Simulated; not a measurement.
# Ga3Mg3La3, BLYP: a self-consistent calculation at fixed positions

Program: an electronic-structure code (development build), plane waves with its own PAW datasets. The cell is strained, with displaced atoms. It was generated, and needn't be a real material.

## Input

Lengths are in Å, energies in eV and positions fractional. Keys for the starting density, mixing and convergence are left out.

```yaml
crystal:
  lattice:
    - [7.642037, 0.035246, -0.010301]
    - [-3.790494, 6.601068, -0.021719]
    - [-0.006228, -0.018758, 4.610645]
  atoms:
    - { symbol: Ga, position: [0.30182, 0.659296, 0.472909] }
    - { symbol: Ga, position: [0.688681, 0.330283, 0.459052] }
    - { symbol: Ga, position: [0.016543, 0.015436, 0.993958] }
    - { symbol: Mg, position: [0.276233, 0.013393, 0.534272] }
    - { symbol: Mg, position: [0.763126, 0.768826, 0.504725] }
    - { symbol: Mg, position: [0.982296, 0.24484, 0.490061] }
    - { symbol: La, position: [0.588792, 0.027117, 0.983] }
    - { symbol: La, position: [0.438747, 0.42327, 0.014273] }
    - { symbol: La, position: [0.009157, 0.565465, 0.024823] }
kpoints:
  mp_grid: { grid: [3, 3, 4], shift: [0.5, 0.5, 0.5] }
magnetization:
  spin_polarized: false
scf:
  occupations: { method: gaussian, width: 0.1556 }
  lower_state_search: "off"
hamiltonian:
  pseudopotentials: { kind: paw }
  xc: blyp
basis:
  ecutwfc: 420
```

## Result

- Free energy: -35969.3331 eV per cell, -3996.5926 eV per atom (its zero depends on the PAW datasets)
- Energy extrapolated to zero smearing: -35969.3154 eV per cell
- Valence electrons: 102
- k-points at the start of the run: 18
- Spin: not polarised

Electrons near each atom are the smooth valence density's integral over a sphere (radii in Å: Ga 1.40, Mg 1.40, La 1.40). The spheres may overlap, only waves up to 11 Å⁻¹ are summed, and the values aren't ionic charges.

| Atom | Electrons |
|---|---|
| Ga 1 | 12.11 |
| Ga 2 | 12.21 |
| Ga 3 | 12.00 |
| Mg 4 | 8.94 |
| Mg 5 | 8.88 |
| Mg 6 | 9.02 |
| La 7 | 8.24 |
| La 8 | 8.20 |
| La 9 | 8.26 |

Long-wave Fourier components of the smooth valence density, as its integral over the cell times exp(-iG·r), in electrons:

| h k l | d, Å | Re | Im |
|---|---|---|---|
| 1 0 0 | 6.645 | 5.11 | 0.46 |
| 0 1 0 | 6.618 | 2.98 | -4.41 |
| 1 -1 0 | 6.592 | -3.02 | -0.27 |
| 0 0 1 | 4.611 | -15.0 | -3.75 |
| 1 1 0 | 3.836 | 16.4 | -3.99 |
| 2 -1 0 | 3.821 | 13.7 | 9.05 |
| 1 -2 0 | 3.806 | 18.1 | -7.59 |
| 1 0 -1 | 3.799 | 3.96 | -1.55 |
| 0 1 -1 | 3.797 | 8.36 | -7.62 |
| 1 -1 1 | 3.781 | 12.4 | 1.98 |
| 1 0 1 | 3.777 | 7.43 | -1.00 |
| 1 -1 -1 | 3.775 | 10.6 | -4.12 |
| 0 1 1 | 3.769 | 6.03 | 4.68 |
| 2 0 0 | 3.322 | -2.29 | 0.87 |

This state isn't known to be the ground state.
